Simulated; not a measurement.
# S2Cu4, a composed functional: a self-consistent calculation at fixed positions

Program: an electronic-structure code (development build), plane waves with its own PAW datasets. The cell is a known structure type with other elements put in, then strained and with its atoms displaced. It was generated, and needn't be a real material.

## Input

Lengths are in Å, energies in eV and positions fractional. Keys for the starting density, mixing and convergence are left out.

```yaml
crystal:
  lattice:
    - [1.827596, 3.204369, 0.027308]
    - [1.875509, -3.233578, 0.001256]
    - [-0.056213, -0.031255, -7.982938]
  atoms:
    - { symbol: S, position: [0.808339, 0.182412, 0.751625] }
    - { symbol: S, position: [0.21415, 0.804373, 0.247695] }
    - { symbol: Cu, position: [0.994867, 0.982091, 0.001804] }
    - { symbol: Cu, position: [0.988281, 0.979185, 0.494081] }
    - { symbol: Cu, position: [0.410632, 0.521275, 0.728394] }
    - { symbol: Cu, position: [0.52646, 0.45922, 0.237836] }
kpoints:
  mp_grid: { grid: [4, 4, 1], shift: [0, 0, 0] }
magnetization:
  spin_polarized: false
scf:
  occupations: { method: fermi_dirac, width: 0.0404 }
hamiltonian:
  pseudopotentials: { kind: paw }
  xc: { preset: r2scan0, exx: 0.22 }
basis:
  ecutwfc: 500
```

## Result

The hybrid ran on the mesh above. Its free energy and density were then corrected to a 6×6×3 mesh, by adding the change that an r2SCAN run showed between the two meshes.

- Free energy: -28329.0105 eV per cell, -4721.5017 eV per atom (its zero depends on the PAW datasets)
- Valence electrons: 88
- k-points at the start of the run: 10
- Spin: not polarised

Electrons near each atom are the smooth valence density's integral over a sphere (radii in Å: S 1.32, Cu 1.40). The spheres may overlap, only waves up to 11 Å⁻¹ are summed, and the values aren't ionic charges.

| Atom | Electrons |
|---|---|
| S 1 | 5.87 |
| S 2 | 5.76 |
| Cu 3 | 18.43 |
| Cu 4 | 18.41 |
| Cu 5 | 19.28 |
| Cu 6 | 19.25 |

Long-wave Fourier components of the smooth valence density, as its integral over the cell times exp(-iG·r), in electrons:

| h k l | d, Å | Re | Im |
|---|---|---|---|
| 0 0 1 | 7.982 | -0.93 | -0.99 |
| 0 0 2 | 3.991 | -6.95 | -6.03 |
| 0 1 0 | 3.231 | 2.63 | 1.91 |
| 1 -1 0 | 3.219 | 50.8 | 1.93 |
| 1 0 0 | 3.188 | 4.19 | -4.08 |
| 0 1 -1 | 3.004 | 1.61 | -0.05 |
| 1 -1 -1 | 2.994 | 18.0 | 0.47 |
| 0 1 1 | 2.986 | 0.24 | -1.55 |
| 1 0 -1 | 2.978 | -4.60 | -1.14 |
| 1 -1 1 | 2.977 | -19.1 | -4.58 |
| 1 0 1 | 2.944 | 5.91 | 2.39 |
| 0 0 3 | 2.661 | 2.26 | -1.25 |
| 0 1 -2 | 2.522 | 50.9 | -1.37 |
| 1 -1 -2 | 2.515 | 6.11 | -1.09 |

This state isn't known to be the ground state.
